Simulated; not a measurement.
# Ca7N2Bi3, r2SCAN with spin-orbit coupling: a self-consistent calculation at fixed positions

Program: an electronic-structure code (development build), plane waves with its own PAW datasets. The cell is a known structure type with other elements put in, then strained and with its atoms displaced. It was generated, and needn't be a real material.

## Input

Lengths are in Å, energies in eV and positions fractional. Keys for the starting density, mixing and convergence are left out.

```yaml
crystal:
  lattice:
    - [5.082314, 0.00643, -0.084596]
    - [2.524913, -12.923541, 0.004719]
    - [0.084251, 0.018533, -5.007049]
  atoms:
    - { symbol: Ca, position: [0.993356, 0.988361, 0.019801] }
    - { symbol: "N", position: [0.098533, 0.795412, 0.996533] }
    - { symbol: "N", position: [0.88008, 0.20326, 0.02599] }
    - { symbol: Ca, position: [0.408706, 0.205467, 0.999167] }
    - { symbol: Ca, position: [0.590934, 0.796003, 0.997604] }
    - { symbol: Ca, position: [0.228343, 0.601757, 0.003181] }
    - { symbol: Ca, position: [0.807405, 0.409955, 0.989729] }
    - { symbol: Bi, position: [0.276255, 0.415044, 0.491777] }
    - { symbol: Bi, position: [0.695185, 0.58687, 0.475026] }
    - { symbol: Bi, position: [0.494461, 0.015201, 0.507413] }
    - { symbol: Ca, position: [0.096114, 0.799637, 0.503335] }
    - { symbol: Ca, position: [0.886243, 0.200495, 0.538093] }
kpoints:
  mp_grid: { grid: [4, 2, 4], shift: [0.0, 0.5, 0.0] }
magnetization:
  noncollinear: true
  spin_orbit: true
scf:
  occupations: { method: fermi_dirac, width: 0.0486 }
hamiltonian:
  pseudopotentials: { kind: paw_fr }
  xc: r2scan
total_charge: 1
basis:
  ecutwfc: 500
```

## Result

- Free energy: -50668.6573 eV per cell, -4222.3881 eV per atom (its zero depends on the PAW datasets)
- Energy extrapolated to zero smearing: -50668.6317 eV per cell
- Valence electrons: 124
- k-points at the start of the run: 16
- Spin: spinor wavefunctions, with every site's spin moment under 0.01 μB

Electrons near each atom are the smooth valence density's integral over a sphere (radii in Å: Ca 1.40, N 1.02, Bi 1.40). The spheres may overlap, only waves up to 11 Å⁻¹ are summed, and the values aren't ionic charges.

| Atom | Electrons |
|---|---|
| Ca 1 | 8.36 |
| N 2 | 4.69 |
| N 3 | 4.63 |
| Ca 4 | 8.40 |
| Ca 5 | 8.38 |
| Ca 6 | 8.38 |
| Ca 7 | 8.35 |
| Bi 8 | 12.92 |
| Bi 9 | 12.93 |
| Bi 10 | 12.95 |
| Ca 11 | 8.40 |
| Ca 12 | 8.41 |

Long-wave Fourier components of the smooth valence density, as its integral over the cell times exp(-iG·r), in electrons:

| h k l | d, Å | Re | Im |
|---|---|---|---|
| 0 1 0 | 12.927 | -2.46 | 0.01 |
| 0 2 0 | 6.463 | 3.17 | -1.79 |
| 0 0 1 | 5.005 | -2.66 | -1.04 |
| 1 0 0 | 4.987 | 0.17 | 0.13 |
| 1 1 0 | 4.983 | 3.34 | 1.52 |
| 0 1 -1 | 4.679 | 3.69 | 0.05 |
| 0 1 1 | 4.656 | 7.14 | 3.64 |
| 1 -1 0 | 4.381 | -3.27 | 0.22 |
| 1 2 0 | 4.372 | -0.13 | 5.98 |
| 0 3 0 | 4.309 | -7.23 | -1.82 |
| 0 2 -1 | 3.971 | -15.1 | 4.76 |
| 0 2 1 | 3.943 | -16.8 | 0.31 |
| 1 -2 0 | 3.628 | -17.0 | -6.30 |
| 1 3 0 | 3.619 | -17.7 | -1.66 |

A later search on this cell and these settings reached a lower state, so the state above isn't the ground state.
